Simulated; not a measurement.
# Ir2, r2SCAN: a self-consistent calculation at fixed positions

Program: an electronic-structure code (development build), plane waves with its own PAW datasets. The cell is a known structure type with other elements put in, at an estimated volume. It was generated, and needn't be a real material.

## Input

Lengths are in Å, energies in eV and positions fractional. Keys for the starting density, mixing and convergence are left out.

```yaml
crystal:
  lattice:
    - [2.80469, 0.0, 0.0]
    - [-1.402345, 2.428937, 0.0]
    - [0.0, 0.0, 4.428652]
  atoms:
    - { symbol: Ir, position: [0.3333, 0.6667, 0.25] }
    - { symbol: Ir, position: [0.6666, 0.3333, 0.75] }
kpoints:
  mp_grid: { grid: [7, 7, 4], shift: [0.0, 0.0, 0.5] }
magnetization:
  spin_polarized: false
scf:
  occupations: { method: methfessel_paxton, width: 0.012 }
  lower_state_search: "off"
hamiltonian:
  pseudopotentials: { kind: paw }
  xc: r2scan
basis:
  ecutwfc: 500
```

## Result

- Free energy: -23897.1379 eV per cell, -11948.5690 eV per atom (its zero depends on the PAW datasets)
- Energy extrapolated to zero smearing: -23897.1379 eV per cell
- Valence electrons: 34
- k-points at the start of the run: 32
- Spin: not polarised

Electrons near each atom are the smooth valence density's integral over a sphere (radii in Å: Ir 1.40). The spheres may overlap, only waves up to 11 Å⁻¹ are summed, and the values aren't ionic charges.

| Atom | Electrons |
|---|---|
| Ir 1 | 16.03 |
| Ir 2 | 16.03 |

Long-wave Fourier components of the smooth valence density, as its integral over the cell times exp(-iG·r), in electrons:

| h k l | d, Å | Re | Im |
|---|---|---|---|
| 0 1 0 | 2.429 | -7.73 | 0.00 |
| 1 0 0 | 2.429 | -7.73 | 0.00 |
| 1 -1 0 | 2.429 | -7.73 | 0.00 |
| 0 0 2 | 2.214 | -13.4 | 0.00 |
| 0 1 1 | 2.130 | 10.9 | 0.00 |
| 0 1 -1 | 2.130 | -10.9 | 0.00 |
| 1 0 1 | 2.130 | -10.9 | 0.00 |
| 1 0 -1 | 2.130 | 10.9 | 0.00 |
| 1 -1 1 | 2.130 | 10.9 | 0.00 |
| 1 -1 -1 | 2.130 | -10.9 | 0.00 |
| 0 1 2 | 1.636 | 3.67 | 0.00 |
| 0 1 -2 | 1.636 | 3.67 | 0.00 |
| 1 0 2 | 1.636 | 3.67 | 0.00 |
| 1 0 -2 | 1.636 | 3.67 | 0.00 |

This state isn't known to be the ground state.
